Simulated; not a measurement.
# Se4Mo2, PBEsol: a self-consistent calculation at fixed positions

Program: an electronic-structure code (development build), plane waves with its own PAW datasets. The cell is a known structure type with other elements put in, at an estimated volume. It was generated, and needn't be a real material.

## Input

Lengths are in Å, energies in eV and positions fractional. Keys for the starting density, mixing and convergence are left out.

```yaml
crystal:
  lattice:
    - [1.755477, 3.040575, 0.0]
    - [-1.755477, 3.040575, 0.0]
    - [0.0, 0.0, 19.13344]
  atoms:
    - { symbol: Se, position: [0.0, 0.0, 0.1648] }
    - { symbol: Se, position: [0.0, 0.0, 0.3352] }
    - { symbol: Se, position: [0.0, 0.0, 0.6648] }
    - { symbol: Se, position: [0.0, 0.0, 0.8352] }
    - { symbol: Mo, position: [0.6667, 0.6666, 0.25] }
    - { symbol: Mo, position: [0.3333, 0.3334, 0.75] }
kpoints:
  mp_grid: { grid: [6, 6, 1], shift: [0.0, 0.0, 0.5] }
magnetization:
  spin_polarized: false
scf:
  occupations: { method: fermi_dirac }
  lower_state_search: "off"
hamiltonian:
  pseudopotentials: { kind: paw }
  xc: pbesol
basis:
  ecutwfc: 420
```

## Result

- Free energy: -31495.1206 eV per cell, -5249.1868 eV per atom (its zero depends on the PAW datasets)
- Energy extrapolated to zero smearing: -31495.1183 eV per cell
- Valence electrons: 92
- k-points at the start of the run: 13
- Spin: not polarised

Electrons near each atom are the smooth valence density's integral over a sphere (radii in Å: Se 1.40, Mo 1.40). The spheres may overlap, only waves up to 11 Å⁻¹ are summed, and the values aren't ionic charges.

| Atom | Electrons |
|---|---|
| Se 1 | 15.03 |
| Se 2 | 15.03 |
| Se 3 | 15.03 |
| Se 4 | 15.03 |
| Mo 5 | 12.56 |
| Mo 6 | 12.56 |

Long-wave Fourier components of the smooth valence density, as its integral over the cell times exp(-iG·r), in electrons:

| h k l | d, Å | Re | Im |
|---|---|---|---|
| 0 0 2 | 9.567 | -55.4 | 0.00 |
| 0 0 4 | 4.783 | -7.54 | 0.00 |
| 0 0 6 | 3.189 | 28.7 | 0.00 |
| 0 1 0 | 3.041 | 36.1 | 0.00 |
| 1 0 0 | 3.041 | 36.1 | 0.00 |
| 1 1 0 | 3.041 | 36.1 | 0.00 |
| 0 1 1 | 3.003 | 13.3 | 0.00 |
| 0 1 -1 | 3.003 | -13.3 | 0.00 |
| 1 0 1 | 3.003 | 13.3 | 0.00 |
| 1 0 -1 | 3.003 | -13.3 | 0.00 |
| 1 1 1 | 3.003 | -13.3 | 0.00 |
| 1 1 -1 | 3.003 | 13.3 | 0.00 |
| 0 1 2 | 2.898 | -13.0 | 0.00 |
| 0 1 -2 | 2.898 | -13.0 | 0.00 |

This state isn't known to be the ground state.
